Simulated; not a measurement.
# Re4N8, PBE: a self-consistent calculation at fixed positions

Program: an electronic-structure code (development build), plane waves with its own PAW datasets. The cell matches entry 1552076 of the Crystallography Open Database, at 1.012 times its volume per atom.

## Input

Lengths are in Å, energies in eV and positions fractional. Keys for the starting density, mixing and convergence are left out.

```yaml
crystal:
  lattice:
    - [3.639829, 0.0, 0.0]
    - [0.0, 6.432499, 0.0]
    - [-1.819051, 0.0, 4.622665]
  atoms:
    - { symbol: Re, position: [0.3549, 0.34041, 0.19965] }
    - { symbol: Re, position: [0.6451, 0.84041, 0.30035] }
    - { symbol: Re, position: [0.6451, 0.65959, 0.80035] }
    - { symbol: Re, position: [0.3549, 0.15959, 0.69965] }
    - { symbol: "N", position: [0.194, 0.038, 0.0311] }
    - { symbol: "N", position: [0.806, 0.538, 0.4689] }
    - { symbol: "N", position: [0.806, 0.962, 0.9689] }
    - { symbol: "N", position: [0.194, 0.462, 0.5311] }
    - { symbol: "N", position: [0.259, 0.6381, 0.024] }
    - { symbol: "N", position: [0.741, 0.1381, 0.476] }
    - { symbol: "N", position: [0.741, 0.3619, 0.976] }
    - { symbol: "N", position: [0.259, 0.8619, 0.524] }
kpoints:
  mp_grid: { grid: [5, 3, 4], shift: [0.0, 0.5, 0.5] }
magnetization:
  spin_polarized: false
scf:
  occupations: { method: fermi_dirac }
  lower_state_search: "off"
hamiltonian:
  pseudopotentials: { kind: paw }
  xc: pbe
basis:
  ecutwfc: 420
```

## Result

- Free energy: -46542.4230 eV per cell, -3878.5353 eV per atom (its zero depends on the PAW datasets)
- Energy extrapolated to zero smearing: -46542.4120 eV per cell
- Valence electrons: 100
- k-points at the start of the run: 20
- Spin: not polarised

Electrons near each atom are the smooth valence density's integral over a sphere (radii in Å: Re 1.40, N 1.02). The spheres may overlap, only waves up to 11 Å⁻¹ are summed, and the values aren't ionic charges.

| Atom | Electrons |
|---|---|
| Re 1 | 14.28 |
| Re 2 | 14.28 |
| Re 3 | 14.28 |
| Re 4 | 14.28 |
| N 5 | 5.26 |
| N 6 | 5.26 |
| N 7 | 5.26 |
| N 8 | 5.26 |
| N 9 | 5.08 |
| N 10 | 5.08 |
| N 11 | 5.08 |
| N 12 | 5.08 |

Long-wave Fourier components of the smooth valence density, as its integral over the cell times exp(-iG·r), in electrons:

| h k l | d, Å | Re | Im |
|---|---|---|---|
| 0 1 1 | 3.754 | -2.06 | 0.00 |
| 0 1 -1 | 3.754 | -2.06 | 0.00 |
| 1 0 0 | 3.387 | -18.4 | 0.00 |
| 0 2 0 | 3.216 | -4.80 | 0.00 |
| 1 1 0 | 2.997 | -14.4 | 0.00 |
| 1 -1 0 | 2.997 | 14.4 | 0.00 |
| 1 1 -1 | 2.997 | -4.02 | 0.00 |
| 1 -1 -1 | 2.997 | -4.02 | 0.00 |
| 0 2 1 | 2.640 | 21.3 | 0.00 |
| 0 2 -1 | 2.640 | -21.3 | 0.00 |
| 1 0 -2 | 2.352 | 32.2 | 0.00 |
| 1 2 0 | 2.332 | 9.11 | 0.00 |
| 1 -2 0 | 2.332 | 9.11 | 0.00 |
| 1 2 -1 | 2.332 | 3.44 | 0.00 |

This state isn't known to be the ground state.
